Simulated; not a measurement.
# Pb2Pt4O8, r2SCAN: a self-consistent calculation at fixed positions

Program: an electronic-structure code (development build), plane waves with its own PAW datasets. The cell is strained, with displaced atoms. It was generated, and needn't be a real material.

## Input

Lengths are in Å, energies in eV and positions fractional. Keys for the starting density, mixing and convergence are left out.

```yaml
crystal:
  lattice:
    - [6.151178, -0.116367, -0.038053]
    - [-2.966626, 5.969496, 0.19825]
    - [-1.799652, -1.399152, 5.081162]
  atoms:
    - { symbol: Pb, position: [0.737187, 0.865108, 0.115911] }
    - { symbol: Pb, position: [0.225439, 0.115784, 0.853884] }
    - { symbol: Pt, position: [0.003452, 0.484226, 0.522236] }
    - { symbol: Pt, position: [0.491331, 0.980955, 0.50084] }
    - { symbol: Pt, position: [0.010478, 0.516855, 0.991211] }
    - { symbol: Pt, position: [0.517513, 0.531195, 0.520951] }
    - { symbol: O, position: [0.588655, 0.284211, 0.325122] }
    - { symbol: O, position: [0.375358, 0.713019, 0.689183] }
    - { symbol: O, position: [0.31604, 0.445054, 0.119954] }
    - { symbol: O, position: [0.656318, 0.501268, 0.875366] }
    - { symbol: O, position: [0.185607, 0.862224, 0.192998] }
    - { symbol: O, position: [0.855735, 0.17692, 0.845446] }
    - { symbol: O, position: [0.139821, 0.278615, 0.484984] }
    - { symbol: O, position: [0.865815, 0.701162, 0.532851] }
kpoints:
  mp_grid: { grid: [4, 3, 4], shift: [0.5, 0.5, 0.5] }
magnetization:
  spin_polarized: false
scf:
  occupations: { method: methfessel_paxton, width: 0.0122 }
  lower_state_search: "off"
hamiltonian:
  pseudopotentials: { kind: paw }
  xc: r2scan
basis:
  ecutwfc: 500
```

## Result

- Free energy: -78525.2445 eV per cell, -5608.9460 eV per atom (its zero depends on the PAW datasets)
- Energy extrapolated to zero smearing: -78525.2445 eV per cell
- Valence electrons: 148
- k-points at the start of the run: 24
- Spin: not polarised

Electrons near each atom are the smooth valence density's integral over a sphere (radii in Å: Pb 1.40, Pt 1.40, O 0.95). The spheres may overlap, only waves up to 11 Å⁻¹ are summed, and the values aren't ionic charges.

| Atom | Electrons |
|---|---|
| Pb 1 | 11.80 |
| Pb 2 | 11.85 |
| Pt 3 | 17.48 |
| Pt 4 | 17.18 |
| Pt 5 | 17.18 |
| Pt 6 | 17.47 |
| O 7 | 5.57 |
| O 8 | 5.74 |
| O 9 | 5.67 |
| O 10 | 5.71 |
| O 11 | 5.71 |
| O 12 | 5.64 |
| O 13 | 5.70 |
| O 14 | 5.76 |

Long-wave Fourier components of the smooth valence density, as the integral over the cell of the density times exp(-iG·r), in electrons:

| h k l | d, Å | Re | Im |
|---|---|---|---|
| 0 1 0 | 5.738 | -24.2 | 3.02 |
| 1 -1 0 | 5.356 | -10.2 | 2.85 |
| 0 0 1 | 5.111 | -17.0 | 6.54 |
| 1 0 0 | 5.016 | -0.10 | -2.67 |
| 1 0 -1 | 4.598 | 18.9 | -3.13 |
| 0 1 -1 | 4.381 | 1.78 | 2.93 |
| 1 -1 -1 | 4.119 | 8.38 | -0.69 |
| 0 1 1 | 3.426 | 10.6 | -5.96 |
| 1 -1 1 | 3.384 | 5.96 | -1.25 |
| 1 -2 0 | 3.320 | 0.90 | 0.82 |
| 1 1 -1 | 3.221 | -14.1 | 5.67 |
| 1 1 0 | 3.080 | -22.2 | -7.10 |
| 1 0 1 | 3.032 | 20.7 | 3.30 |
| 2 -1 -1 | 2.985 | -25.4 | -0.42 |

This state isn't known to be the ground state.
